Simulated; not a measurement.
# Ru3LuB2, r2SCAN: a self-consistent calculation at fixed positions

Program: an electronic-structure code (development build), plane waves with its own PAW datasets. The cell is a slab in vacuum. It was generated, and needn't be a real material.

## Input

Lengths are in Å, energies in eV and positions fractional. Keys for the starting density, mixing and convergence are left out.

```yaml
crystal:
  lattice:
    - [5.579963, 0.0, 0.0]
    - [2.742347, -4.806471, 0.0]
    - [0.0, 0.0, 11.126644]
  atoms:
    - { symbol: Ru, position: [0.543517, 0.513178, 0.203589] }
    - { symbol: Ru, position: [0.955512, 0.567367, 0.186797] }
    - { symbol: Ru, position: [0.488463, 0.994515, 0.230338] }
    - { symbol: Lu, position: [0.052278, 0.995591, 0.084469] }
    - { symbol: B, position: [0.368267, 0.325785, 0.065488] }
    - { symbol: B, position: [0.67105, 0.68354, 0.051494] }
kpoints:
  mp_grid: { grid: [4, 4, 1], shift: [0.0, 0.0, 0.0] }
magnetization:
  spin_polarized: false
scf:
  occupations: { method: cold, width: 0.1355 }
  lower_state_search: "off"
hamiltonian:
  pseudopotentials: { kind: paw }
  xc: r2scan
basis:
  ecutwfc: 500
```

## Result

- Free energy: -32720.0832 eV per cell, -5453.3472 eV per atom (its zero depends on the PAW datasets)
- Energy extrapolated to zero smearing: -32720.0831 eV per cell
- Valence electrons: 79
- k-points at the start of the run: 10
- Spin: not polarised

Electrons near each atom are the smooth valence density's integral over a sphere (radii in Å: Ru 1.40, Lu 1.40, B 1.15). The spheres may overlap, only waves up to 11 Å⁻¹ are summed, and the values aren't ionic charges.

| Atom | Electrons |
|---|---|
| Ru 1 | 15.13 |
| Ru 2 | 15.22 |
| Ru 3 | 14.96 |
| Lu 4 | 22.68 |
| B 5 | 2.27 |
| B 6 | 2.53 |

Long-wave Fourier components of the smooth valence density, as its integral over the cell times exp(-iG·r), in electrons:

| h k l | d, Å | Re | Im |
|---|---|---|---|
| 0 0 1 | 11.127 | 38.2 | -58.4 |
| 0 0 2 | 5.563 | -20.1 | -43.0 |
| 1 0 0 | 4.847 | 4.26 | -0.24 |
| 0 1 0 | 4.806 | 7.17 | 7.59 |
| 1 1 0 | 4.805 | 4.23 | -9.95 |
| 1 0 1 | 4.443 | 16.1 | 0.63 |
| 1 0 -1 | 4.443 | 11.7 | -6.89 |
| 0 1 1 | 4.412 | 15.7 | 3.20 |
| 0 1 -1 | 4.412 | 2.95 | 2.79 |
| 1 1 1 | 4.411 | 5.03 | -2.56 |
| 1 1 -1 | 4.411 | 18.5 | -8.88 |
| 0 0 3 | 3.709 | -22.7 | -0.44 |
| 1 0 2 | 3.654 | 17.8 | -19.9 |
| 1 0 -2 | 3.654 | 21.2 | 6.80 |

This state isn't known to be the ground state.
